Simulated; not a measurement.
# K2Cd8P6, PBE: a self-consistent calculation at fixed positions

Program: an electronic-structure code (development build), plane waves with its own PAW datasets. The cell is a slab in vacuum. It was generated, and needn't be a real material.

## Input

Lengths are in Å, energies in eV and positions fractional. Keys for the starting density, mixing and convergence are left out.

```yaml
crystal:
  lattice:
    - [12.161859, 0.0, 0.0]
    - [-2.065116, 11.313197, 0.0]
    - [0.0, 0.0, 18.77780273]
  atoms:
    - { symbol: K, position: [0.48506, 0.355004, 0.45077688] }
    - { symbol: K, position: [0.495683, 0.01876, 0.52214732] }
    - { symbol: Cd, position: [0.286827, 0.761301, 0.49282737] }
    - { symbol: Cd, position: [0.253898, 0.391981, 0.5691407] }
    - { symbol: Cd, position: [0.725466, 0.633371, 0.47579092] }
    - { symbol: Cd, position: [0.729823, 0.278323, 0.56603263] }
    - { symbol: Cd, position: [0.916119, 0.265467, 0.43094912] }
    - { symbol: Cd, position: [0.905874, 0.886699, 0.50621751] }
    - { symbol: Cd, position: [0.089837, 0.522124, 0.4574668] }
    - { symbol: Cd, position: [0.08852, 0.125559, 0.5539898] }
    - { symbol: P, position: [0.67635, 0.211137, 0.42651568] }
    - { symbol: P, position: [0.681807, 0.830771, 0.50574578] }
    - { symbol: P, position: [0.301099, 0.591116, 0.46877119] }
    - { symbol: P, position: [0.302562, 0.195402, 0.54595461] }
    - { symbol: P, position: [0.9801, 0.688421, 0.48597014] }
    - { symbol: P, position: [0.006542, 0.3316, 0.57348432] }
kpoints:
  mp_grid: { grid: [2, 2, 1], shift: [0.5, 0.5, 0.0] }
magnetization:
  spin_polarized: false
scf:
  occupations: { method: fermi_dirac }
hamiltonian:
  pseudopotentials: { kind: paw }
  xc: pbe
basis:
  ecutwfc: 420
```

## Result

- Free energy: -73634.0404 eV per cell, -4602.1275 eV per atom (its zero depends on the PAW datasets)
- Energy extrapolated to zero smearing: -73633.8010 eV per cell
- Valence electrons: 208
- k-points at the start of the run: 2
- Spin: not polarised

Electrons near each atom are the smooth valence density's integral over a sphere (radii in Å: K 1.40, Cd 1.40, P 1.39). The spheres may overlap, only waves up to 11 Å⁻¹ are summed, and the values aren't ionic charges.

| Atom | Electrons |
|---|---|
| K 1 | 7.82 |
| K 2 | 7.80 |
| Cd 3 | 18.94 |
| Cd 4 | 18.64 |
| Cd 5 | 18.61 |
| Cd 6 | 18.54 |
| Cd 7 | 18.52 |
| Cd 8 | 18.61 |
| Cd 9 | 18.66 |
| Cd 10 | 18.62 |
| P 11 | 4.04 |
| P 12 | 4.12 |
| P 13 | 4.77 |
| P 14 | 4.26 |
| P 15 | 4.12 |
| P 16 | 4.02 |

Long-wave Fourier components of the smooth valence density, as its integral over the cell times exp(-iG·r), in electrons:

| h k l | d, Å | Re | Im |
|---|---|---|---|
| 0 0 1 | 18.778 | -196 | 4.97 |
| 1 0 0 | 11.964 | 40.8 | -0.89 |
| 0 1 0 | 11.313 | -22.6 | -24.8 |
| 1 0 1 | 10.090 | -29.1 | -0.90 |
| 1 0 -1 | 10.090 | -46.8 | 2.91 |
| 0 1 1 | 9.690 | 32.5 | 25.8 |
| 0 1 -1 | 9.690 | 7.81 | 10.6 |
| 0 0 2 | 9.389 | 162 | -8.14 |
| 1 -1 0 | 9.074 | -4.68 | 23.5 |
| 1 -1 1 | 8.170 | 2.69 | -8.49 |
| 1 -1 -1 | 8.170 | 4.14 | -32.7 |
| 1 1 0 | 7.569 | 5.58 | 2.31 |
| 1 0 2 | 7.386 | 14.7 | 2.40 |
| 1 0 -2 | 7.386 | 45.2 | -4.80 |

This state isn't known to be the ground state.
